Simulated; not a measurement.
# Si2Ir2K, PBE: a self-consistent calculation at fixed positions

Program: an electronic-structure code (development build), plane waves with its own PAW datasets. The cell is a known structure type with other elements put in, at an estimated volume. It was generated, and needn't be a real material.

## Input

Lengths are in Å, energies in eV and positions fractional. Keys for the starting density, mixing and convergence are left out.

```yaml
crystal:
  lattice:
    - [0.0, 4.289839, 0.0]
    - [4.289839, 0.0, 0.0]
    - [2.14492, 2.14492, -5.151097]
  atoms:
    - { symbol: Si, position: [0.375, 0.375, 0.25] }
    - { symbol: Si, position: [0.625, 0.625, 0.75] }
    - { symbol: Ir, position: [0.75, 0.25, 0.5], spin: 1, spin_axis: [-0.30686, 0.5631, -0.7673] }
    - { symbol: Ir, position: [0.25, 0.75, 0.5], spin: 1, spin_axis: [-0.51752, 0.39328, -0.75994] }
    - { symbol: K, position: [0.0, 0.0, 0.0] }
kpoints:
  mp_grid: { grid: [5, 5, 4], shift: [0.5, 0.5, 0.0] }
magnetization:
  noncollinear: true
  spin_orbit: false
scf:
  occupations: { method: fermi_dirac }
hamiltonian:
  pseudopotentials: { kind: paw }
  xc: pbe
basis:
  ecutwfc: 420
```

## Result

- Free energy: -26682.0015 eV per cell, -5336.4003 eV per atom (its zero depends on the PAW datasets)
- Energy extrapolated to zero smearing: -26681.9694 eV per cell
- Valence electrons: 51
- k-points at the start of the run: 33
- Spin: spinor wavefunctions, with every site's spin moment under 0.01 μB

Electrons near each atom are the smooth valence density's integral over a sphere (radii in Å: Si 1.40, Ir 1.40, K 1.40). The spheres may overlap, only waves up to 11 Å⁻¹ are summed, and the values aren't ionic charges.

| Atom | Electrons |
|---|---|
| Si 1 | 3.57 |
| Si 2 | 3.57 |
| Ir 3 | 15.95 |
| Ir 4 | 15.95 |
| K 5 | 7.96 |

Long-wave Fourier components of the smooth valence density, as its integral over the cell times exp(-iG·r), in electrons:

| h k l | d, Å | Re | Im |
|---|---|---|---|
| 0 0 1 | 5.151 | -21.0 | 0.00 |
| 0 1 0 | 3.960 | 3.57 | 0.00 |
| 1 0 0 | 3.960 | 3.57 | 0.00 |
| 0 1 1 | 3.960 | 3.57 | 0.00 |
| 1 0 1 | 3.960 | 3.57 | 0.00 |
| 1 1 1 | 3.033 | -12.8 | 0.00 |
| 1 -1 0 | 3.033 | -12.8 | 0.00 |
| 0 1 2 | 2.681 | 5.54 | 0.00 |
| 1 0 2 | 2.681 | 5.54 | 0.00 |
| 0 1 -1 | 2.681 | 5.54 | 0.00 |
| 1 0 -1 | 2.681 | 5.54 | 0.00 |
| 1 1 0 | 2.614 | 21.4 | 0.00 |
| 1 1 2 | 2.614 | 21.4 | 0.00 |
| 1 -1 1 | 2.614 | 21.4 | 0.00 |

This state isn't known to be the ground state.
